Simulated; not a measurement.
# K2BiYHg6, a composed functional: a self-consistent calculation at fixed positions

Program: an electronic-structure code (development build), plane waves with its own PAW datasets. The cell is a known structure type with other elements put in, at an estimated volume. It was generated, and needn't be a real material.

## Input

Lengths are in Å, energies in eV and positions fractional. Keys for the starting density, mixing and convergence are left out.

```yaml
crystal:
  lattice:
    - [0.0, 4.972919, 4.972919]
    - [4.972919, 0.0, 4.972919]
    - [4.972919, 4.972919, 0.0]
  atoms:
    - { symbol: K, position: [0.25, 0.25, 0.25] }
    - { symbol: K, position: [0.75, 0.75, 0.75] }
    - { symbol: Bi, position: [0.0, 0.0, 0.0] }
    - { symbol: "Y", position: [0.5, 0.5, 0.5] }
    - { symbol: Hg, position: [0.754, 0.246, 0.246] }
    - { symbol: Hg, position: [0.246, 0.754, 0.246] }
    - { symbol: Hg, position: [0.246, 0.754, 0.754] }
    - { symbol: Hg, position: [0.754, 0.246, 0.754] }
    - { symbol: Hg, position: [0.246, 0.246, 0.754] }
    - { symbol: Hg, position: [0.754, 0.754, 0.246] }
kpoints:
  mp_grid: { grid: [3, 3, 3], shift: [0.0, 0.0, 0.0] }
magnetization:
  spin_polarized: false
scf:
  occupations: { method: fermi_dirac, width: 0.0858 }
  lower_state_search: "off"
hamiltonian:
  pseudopotentials: { kind: paw }
  xc: { exchange: { rpw86: 0.24, pbe: 0.76 }, correlation: pbe }
basis:
  ecutwfc: 420
```

## Result

- Free energy: -102345.7782 eV per cell, -10234.5778 eV per atom (its zero depends on the PAW datasets)
- Energy extrapolated to zero smearing: -102345.6919 eV per cell
- Valence electrons: 164
- k-points at the start of the run: 4
- Spin: not polarised

Electrons near each atom are the smooth valence density's integral over a sphere (radii in Å: K 1.40, Bi 1.40, Y 1.40, Hg 1.40). The spheres may overlap, only waves up to 11 Å⁻¹ are summed, and the values aren't ionic charges.

| Atom | Electrons |
|---|---|
| K 1 | 7.87 |
| K 2 | 7.87 |
| Bi 3 | 13.88 |
| Y 4 | 9.81 |
| Hg 5 | 18.92 |
| Hg 6 | 18.92 |
| Hg 7 | 18.92 |
| Hg 8 | 18.92 |
| Hg 9 | 18.92 |
| Hg 10 | 18.92 |

Long-wave Fourier components of the smooth valence density, as its integral over the cell times exp(-iG·r), in electrons:

| h k l | d, Å | Re | Im |
|---|---|---|---|
| 0 0 1 | 5.742 | 6.02 | 0.00 |
| 0 1 0 | 5.742 | 6.02 | 0.00 |
| 1 0 0 | 5.742 | 6.02 | 0.00 |
| 1 1 1 | 5.742 | 6.02 | 0.00 |
| 0 1 1 | 4.973 | 39.0 | 0.00 |
| 1 0 1 | 4.973 | 39.0 | 0.00 |
| 1 1 0 | 4.973 | 39.0 | 0.00 |
| 0 1 -1 | 3.516 | -1.10 | 0.00 |
| 1 0 -1 | 3.516 | -1.10 | 0.00 |
| 1 1 2 | 3.516 | -1.10 | 0.00 |
| 1 2 1 | 3.516 | -1.10 | 0.00 |
| 1 -1 0 | 3.516 | -1.10 | 0.00 |
| 2 1 1 | 3.516 | -1.10 | 0.00 |
| 0 1 2 | 2.999 | 2.00 | 0.00 |

This state isn't known to be the ground state.
